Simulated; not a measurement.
# Se2CrK, r2SCAN: a self-consistent calculation at fixed positions

Program: an electronic-structure code (development build), plane waves with its own PAW datasets. The cell is strained, with displaced atoms. It was generated, and needn't be a real material.

## Input

Lengths are in Å, energies in eV and positions fractional. Keys for the starting density, mixing and convergence are left out.

```yaml
crystal:
  lattice:
    - [0.033599, 3.756844, 0.04789]
    - [3.372932, -1.849321, -0.010866]
    - [-1.140854, 1.775604, -7.579779]
  atoms:
    - { symbol: Se, position: [0.814897, 0.737262, 0.189005] }
    - { symbol: Se, position: [0.193979, 0.324438, 0.822785] }
    - { symbol: Cr, position: [0.465522, 0.959546, 0.001872] }
    - { symbol: K, position: [0.989899, 0.482722, 0.528281] }
kpoints:
  mp_grid: { grid: [6, 5, 3], shift: [0.5, 0.0, 0.5] }
magnetization:
  spin_polarized: false
scf:
  occupations: { method: fermi_dirac }
  lower_state_search: "off"
hamiltonian:
  pseudopotentials: { kind: paw }
  xc: r2scan
basis:
  ecutwfc: 500
```

## Result

- Free energy: -15883.1066 eV per cell, -3970.7767 eV per atom (its zero depends on the PAW datasets)
- Energy extrapolated to zero smearing: -15883.0016 eV per cell
- Valence electrons: 55
- k-points at the start of the run: 45
- Spin: not polarised

Electrons near each atom are the smooth valence density's integral over a sphere (radii in Å: Se 1.40, Cr 1.40, K 1.40). The spheres may overlap, only waves up to 11 Å⁻¹ are summed, and the values aren't ionic charges.

| Atom | Electrons |
|---|---|
| Se 1 | 15.07 |
| Se 2 | 15.16 |
| Cr 3 | 13.13 |
| K 4 | 7.87 |

Long-wave Fourier components of the smooth valence density, as its integral over the cell times exp(-iG·r), in electrons:

| h k l | d, Å | Re | Im |
|---|---|---|---|
| 0 0 1 | 7.597 | 17.4 | 0.79 |
| 0 0 2 | 3.799 | -0.48 | -1.09 |
| 0 1 0 | 3.349 | -2.06 | 3.14 |
| 1 0 0 | 3.287 | 4.39 | -2.05 |
| 0 1 -1 | 3.255 | -7.83 | 7.73 |
| 1 -1 1 | 3.220 | -9.77 | -1.36 |
| 1 0 1 | 3.157 | 7.83 | -2.87 |
| 1 -1 0 | 3.150 | 2.77 | 3.58 |
| 0 1 1 | 2.904 | 29.7 | -1.87 |
| 1 0 -1 | 2.894 | -28.5 | -3.38 |
| 1 -1 2 | 2.808 | -33.7 | 0.51 |
| 0 1 -2 | 2.729 | -6.58 | 1.72 |
| 1 -1 -1 | 2.675 | 13.2 | 4.40 |
| 1 0 2 | 2.646 | 4.68 | -3.84 |

This state isn't known to be the ground state.
